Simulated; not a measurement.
# Mn2Ga4Cu4, r2SCAN: a self-consistent calculation at fixed positions

Program: an electronic-structure code (development build), plane waves with its own PAW datasets. The cell is a known structure type with other elements put in, at an estimated volume. It was generated, and needn't be a real material.

## Input

Lengths are in Å, energies in eV and positions fractional. Keys for the starting density, mixing and convergence are left out.

```yaml
crystal:
  lattice:
    - [6.222983, 0.0, 0.0]
    - [0.0, 6.222983, 0.0]
    - [0.0, 0.0, 3.398657]
  atoms:
    - { symbol: Mn, position: [0.0, 0.0, 0.0] }
    - { symbol: Mn, position: [0.5, 0.5, 0.0] }
    - { symbol: Ga, position: [0.39, 0.89, 0.0] }
    - { symbol: Ga, position: [0.11, 0.39, 0.0] }
    - { symbol: Ga, position: [0.61, 0.11, 0.0] }
    - { symbol: Ga, position: [0.89, 0.61, 0.0] }
    - { symbol: Cu, position: [0.18, 0.68, 0.5] }
    - { symbol: Cu, position: [0.32, 0.18, 0.5] }
    - { symbol: Cu, position: [0.82, 0.32, 0.5] }
    - { symbol: Cu, position: [0.68, 0.82, 0.5] }
kpoints:
  mp_grid: { grid: [3, 3, 5], shift: [0.5, 0.5, 0.0] }
magnetization:
  spin_polarized: false
scf:
  occupations: { method: methfessel_paxton, width: 0.1278 }
  lower_state_search: "off"
hamiltonian:
  pseudopotentials: { kind: paw }
  xc: r2scan
basis:
  ecutwfc: 500
```

## Result

- Free energy: -49485.5861 eV per cell, -4948.5586 eV per atom (its zero depends on the PAW datasets)
- Energy extrapolated to zero smearing: -49485.5843 eV per cell
- Valence electrons: 158
- k-points at the start of the run: 9
- Spin: not polarised

Electrons near each atom are the smooth valence density's integral over a sphere (radii in Å: Mn 1.40, Ga 1.40, Cu 1.40). The spheres may overlap, only waves up to 11 Å⁻¹ are summed, and the values aren't ionic charges.

| Atom | Electrons |
|---|---|
| Mn 1 | 14.33 |
| Mn 2 | 14.33 |
| Ga 3 | 12.96 |
| Ga 4 | 12.96 |
| Ga 5 | 12.96 |
| Ga 6 | 12.96 |
| Cu 7 | 18.76 |
| Cu 8 | 18.76 |
| Cu 9 | 18.76 |
| Cu 10 | 18.76 |

Long-wave Fourier components of the smooth valence density, as its integral over the cell times exp(-iG·r), in electrons:

| h k l | d, Å | Re | Im |
|---|---|---|---|
| 1 1 0 | 4.400 | -12.5 | 0.00 |
| 1 -1 0 | 4.400 | -12.5 | 0.00 |
| 0 0 1 | 3.399 | -0.19 | 0.00 |
| 0 2 0 | 3.111 | -9.46 | 0.00 |
| 2 0 0 | 3.111 | -9.46 | 0.00 |
| 1 2 0 | 2.783 | -17.4 | 0.00 |
| 1 -2 0 | 2.783 | 17.4 | 0.00 |
| 2 1 0 | 2.783 | 17.4 | 0.00 |
| 2 -1 0 | 2.783 | -17.4 | 0.00 |
| 1 1 1 | 2.690 | 8.99 | 0.00 |
| 1 1 -1 | 2.690 | 8.99 | 0.00 |
| 1 -1 1 | 2.690 | 8.99 | 0.00 |
| 1 -1 -1 | 2.690 | 8.99 | 0.00 |
| 0 2 1 | 2.295 | 54.8 | 0.00 |

This state isn't known to be the ground state.
